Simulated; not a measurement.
# U2N2, r2SCAN: a self-consistent calculation at fixed positions

Program: an electronic-structure code (development build), plane waves with its own PAW datasets. The cell is a known structure type with other elements put in, at an estimated volume. It was generated, and needn't be a real material.

## Input

Lengths are in Å, energies in eV and positions fractional. Keys for the starting density, mixing and convergence are left out.

```yaml
crystal:
  lattice:
    - [5.02838286, 2.51419143, 2.51419143]
    - [2.51419143, 5.02838286, 2.51419143]
    - [2.51419143, 2.51419143, 5.02838286]
  atoms:
    - { symbol: U, position: [0.0, 0.0, 0.0], spin: 3.0 }
    - { symbol: U, position: [0.5, 0.5, 0.5], spin: 3.0 }
    - { symbol: "N", position: [0.25, 0.25, 0.25] }
    - { symbol: "N", position: [0.75, 0.75, 0.75] }
kpoints:
  mp_grid: { grid: [6, 6, 6], shift: [0.0, 0.0, 0.0] }
magnetization:
  spin_polarized: true
scf:
  occupations: { method: fermi_dirac }
hamiltonian:
  pseudopotentials: { kind: paw }
  xc: r2scan
basis:
  ecutwfc: 500
```

## Result

- Free energy: -28973.6694 eV per cell, -7243.4174 eV per atom (its zero depends on the PAW datasets)
- Energy extrapolated to zero smearing: -28973.5809 eV per cell
- Valence electrons: 38
- k-points at the start of the run: 112 (the crystal's symmetry wasn't imposed)
- Spin: collinear
- Total spin moment of the cell: about 4.2 μB

Electrons near each atom are the smooth valence density's integral over a sphere (radii in Å: U 1.40, N 1.02). The spheres may overlap, only waves up to 11 Å⁻¹ are summed, and the values aren't ionic charges. The spin moments are the program's own, from other spheres that don't overlap.

| Atom | Electrons | Spin moment, μB |
|---|---|---|
| U 1 | 10.95 | 1.74 |
| U 2 | 10.95 | 1.74 |
| N 3 | 4.88 | -0.13 |
| N 4 | 4.88 | -0.13 |

Long-wave Fourier components of the smooth valence density, as the integral over the cell of the density times exp(-iG·r), in electrons:

| h k l | d, Å | Re | Im |
|---|---|---|---|
| 0 1 1 | 2.903 | 3.60 | 0.00 |
| 1 0 1 | 2.903 | 3.60 | 0.00 |
| 1 1 0 | 2.903 | 3.60 | 0.00 |
| 2 2 2 | 2.903 | 3.59 | 0.00 |
| 1 2 1 | 2.514 | 13.6 | 0.00 |
| 2 1 1 | 2.514 | 13.6 | 0.00 |
| 1 1 2 | 2.514 | 13.6 | 0.00 |
| 2 3 3 | 1.778 | 5.55 | 0.00 |
| 3 3 2 | 1.778 | 5.55 | 0.00 |
| 0 1 -1 | 1.778 | 5.55 | 0.00 |
| 1 0 -1 | 1.778 | 5.55 | 0.00 |
| 1 -1 0 | 1.778 | 5.55 | 0.00 |
| 3 2 3 | 1.778 | 5.55 | 0.00 |
| 0 2 0 | 1.516 | -1.39 | 0.00 |

This state isn't known to be the ground state. An open f shell has many self-consistent states, and a run often ends in a higher one.
